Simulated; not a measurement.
# CeRuGa3, PBE0: a self-consistent calculation at fixed positions

Program: an electronic-structure code (development build), plane waves with its own PAW datasets. The cell is a known structure type with other elements put in, then strained and with its atoms displaced. It was generated, and needn't be a real material.

## Input

Lengths are in Å, energies in eV and positions fractional. Keys for the starting density, mixing and convergence are left out.

```yaml
crystal:
  lattice:
    - [0.043357, 4.208268, -0.056653]
    - [4.273051, 0.043357, -0.009052]
    - [2.169482, 2.196399, -5.285953]
  atoms:
    - { symbol: Ce, position: [0.16635, 0.166435, 0.70086] }
    - { symbol: Ru, position: [0.524333, 0.516518, 0.963979] }
    - { symbol: Ga, position: [0.893057, 0.401833, 0.191028] }
    - { symbol: Ga, position: [0.373948, 0.890865, 0.212198] }
    - { symbol: Ga, position: [0.737621, 0.740669, 0.509266] }
kpoints:
  mp_grid: { grid: [3, 3, 2], shift: [0, 0, 0] }
magnetization:
  spin_polarized: false
scf:
  occupations: { method: fermi_dirac, width: 0.0245 }
hamiltonian:
  pseudopotentials: { kind: paw }
  xc: pbe0
basis:
  ecutwfc: 420
```

## Result

The hybrid ran on the mesh above. Its free energy and density were then corrected to a 5×5×4 mesh, by adding the change that a PBE run showed between the two meshes.

- Free energy: -23809.6450 eV per cell, -4761.9290 eV per atom (its zero depends on the PAW datasets)
- Valence electrons: 67
- k-points at the start of the run: 10
- Spin: not polarised

Electrons near each atom are the smooth valence density's integral over a sphere (radii in Å: Ce 1.40, Ru 1.40, Ga 1.40). The spheres may overlap, only waves up to 11 Å⁻¹ are summed, and the values aren't ionic charges.

| Atom | Electrons |
|---|---|
| Ce 1 | 9.15 |
| Ru 2 | 15.43 |
| Ga 3 | 12.30 |
| Ga 4 | 12.24 |
| Ga 5 | 12.36 |

Long-wave Fourier components of the smooth valence density, as its integral over the cell times exp(-iG·r), in electrons:

| h k l | d, Å | Re | Im |
|---|---|---|---|
| 0 0 1 | 5.252 | 6.06 | -9.79 |
| 0 1 1 | 3.963 | -7.86 | -7.54 |
| 0 1 0 | 3.952 | -9.70 | 6.48 |
| 1 0 1 | 3.942 | -7.29 | -6.27 |
| 1 0 0 | 3.869 | -8.52 | 5.59 |
| 1 1 1 | 3.028 | 5.02 | -2.67 |
| 1 -1 0 | 2.967 | 4.80 | -1.77 |
| 1 0 2 | 2.727 | -10.2 | 7.26 |
| 0 1 2 | 2.713 | -12.6 | 7.64 |
| 0 1 -1 | 2.703 | -12.4 | -7.08 |
| 1 0 -1 | 2.656 | -8.23 | -5.05 |
| 1 1 2 | 2.649 | -7.37 | 20.3 |
| 0 0 2 | 2.626 | -0.43 | -8.79 |
| 1 -1 1 | 2.602 | -7.46 | 20.4 |

This state isn't known to be the ground state.
